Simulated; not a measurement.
# RbLi, PBE: a self-consistent calculation at fixed positions

Program: an electronic-structure code (development build), plane waves with its own PAW datasets. The system is an isolated atom, molecule or cluster in a periodic box.

## Input

Lengths are in Å, energies in eV and positions fractional. Keys for the starting density, mixing and convergence are left out.

```yaml
crystal:
  lattice:
    - [7.907344, 0.0, 0.0]
    - [0.0, 10.418578, 0.0]
    - [0.0, 0.0, 10.18247]
  atoms:
    - { symbol: Rb, position: [0.590027, 0.102167, 0.131104] }
    - { symbol: Li, position: [0.287748, 0.224103, 0.391839] }
kpoints:
  mp_grid: { grid: [1, 1, 1], shift: [0.0, 0.0, 0.0] }
magnetization:
  spin_polarized: false
scf:
  occupations: { method: fermi_dirac }
  lower_state_search: "off"
hamiltonian:
  pseudopotentials: { kind: paw }
  xc: pbe
basis:
  ecutwfc: 420
```

## Result

- Free energy: -3470.7080 eV per cell, -1735.3540 eV per atom (its zero depends on the PAW datasets)
- Energy extrapolated to zero smearing: -3470.7068 eV per cell
- Valence electrons: 12
- k-points at the start of the run: 1
- Spin: not polarised

Electrons near each atom are the smooth valence density's integral over a sphere (radii in Å: Rb 1.40, Li 1.40). The spheres may overlap, only waves up to 11 Å⁻¹ are summed, and the values aren't ionic charges.

| Atom | Electrons |
|---|---|
| Rb 1 | 7.42 |
| Li 2 | 2.23 |

Long-wave Fourier components of the smooth valence density, as its integral over the cell times exp(-iG·r), in electrons:

| h k l | d, Å | Re | Im |
|---|---|---|---|
| 0 1 0 | 10.419 | 6.97 | -7.69 |
| 0 0 1 | 10.182 | 3.24 | -7.83 |
| 1 0 0 | 7.907 | -7.06 | 1.47 |
| 0 1 1 | 7.282 | -1.37 | -5.80 |
| 0 1 -1 | 7.282 | 8.65 | 3.60 |
| 1 1 0 | 6.299 | -4.92 | 6.79 |
| 1 -1 0 | 6.299 | -4.83 | -1.65 |
| 1 0 1 | 6.245 | -2.31 | 9.05 |
| 1 0 -1 | 6.245 | -4.70 | -0.53 |
| 1 1 1 | 5.357 | 4.76 | 7.24 |
| 1 1 -1 | 5.357 | -4.54 | 0.82 |
| 1 -1 1 | 5.357 | -7.03 | 3.89 |
| 1 -1 -1 | 5.357 | -4.90 | -3.07 |
| 0 2 0 | 5.209 | -0.30 | -7.14 |

This state isn't known to be the ground state.
